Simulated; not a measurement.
# Sb2Pd2La2, a composed functional +U: a self-consistent calculation at fixed positions

Program: an electronic-structure code (development build), plane waves with its own PAW datasets. The cell is a known structure type with other elements put in, at an estimated volume. It was generated, and needn't be a real material.

## Input

Lengths are in Å, energies in eV and positions fractional. Keys for the starting density, mixing and convergence are left out.

```yaml
crystal:
  lattice:
    - [0.0, 4.376046, 0.0]
    - [4.376046, 0.0, 0.0]
    - [2.188023, 2.188023, -7.812502]
  atoms:
    - { symbol: Sb, position: [0.0, 0.0, 0.0] }
    - { symbol: Sb, position: [0.75, 0.25, 0.5] }
    - { symbol: Pd, position: [0.16511, 0.16511, 0.66978] }
    - { symbol: Pd, position: [0.91511, 0.41511, 0.16978] }
    - { symbol: La, position: [0.5808, 0.5808, 0.8384] }
    - { symbol: La, position: [0.3308, 0.8308, 0.3384] }
kpoints:
  mp_grid: { grid: [4, 4, 3], shift: [0.0, 0.0, 0.0] }
magnetization:
  spin_polarized: false
scf:
  occupations: { method: fermi_dirac }
  lower_state_search: "off"
hamiltonian:
  pseudopotentials: { kind: paw }
  xc: { exchange: r2scan, correlation: pbesol }
  hubbard:
    projectors: all-electron-ortho-atomic
    sites: [{ species: Pd, l: d, u_eff: 3.23 }]
basis:
  ecutwfc: 500
```

## Result

- Free energy: -39560.0736 eV per cell, -6593.3456 eV per atom (its zero depends on the PAW datasets)
- Energy extrapolated to zero smearing: -39560.0316 eV per cell
- Valence electrons: 88
- k-points at the start of the run: 17
- Spin: not polarised

Electrons near each atom are the smooth valence density's integral over a sphere (radii in Å: Sb 1.40, Pd 1.40, La 1.40). The spheres may overlap, only waves up to 11 Å⁻¹ are summed, and the values aren't ionic charges.

| Atom | Electrons |
|---|---|
| Sb 1 | 13.43 |
| Sb 2 | 13.43 |
| Pd 3 | 17.61 |
| Pd 4 | 17.61 |
| La 5 | 8.12 |
| La 6 | 8.12 |

Eigenvalues of the Hubbard occupation matrices (for one spin):

- Pd 3 4d: 0.94 0.94 0.95 0.96 0.97
- Pd 4 4d: 0.94 0.94 0.95 0.96 0.97

Long-wave Fourier components of the smooth valence density, as the integral over the cell of the density times exp(-iG·r), in electrons:

| h k l | d, Å | Re | Im |
|---|---|---|---|
| 0 1 0 | 4.214 | 3.84 | -22.5 |
| 0 1 1 | 4.214 | 3.84 | 22.5 |
| 1 0 0 | 4.214 | 22.5 | 3.84 |
| 1 0 1 | 4.214 | 22.5 | -3.84 |
| 0 0 2 | 3.906 | 1.74 | -13.3 |
| 0 1 2 | 3.350 | -7.54 | -1.08 |
| 0 1 -1 | 3.350 | -7.54 | 1.08 |
| 1 0 2 | 3.350 | 1.08 | -7.54 |
| 1 0 -1 | 3.350 | 1.08 | 7.54 |
| 1 1 0 | 2.877 | 10.0 | -26.2 |
| 1 1 2 | 2.877 | 10.0 | 26.2 |
| 1 -1 1 | 2.877 | 10.0 | 26.2 |
| 1 -1 -1 | 2.877 | 10.0 | -26.2 |
| 0 1 3 | 2.543 | 25.1 | 3.96 |

This state isn't known to be the ground state.
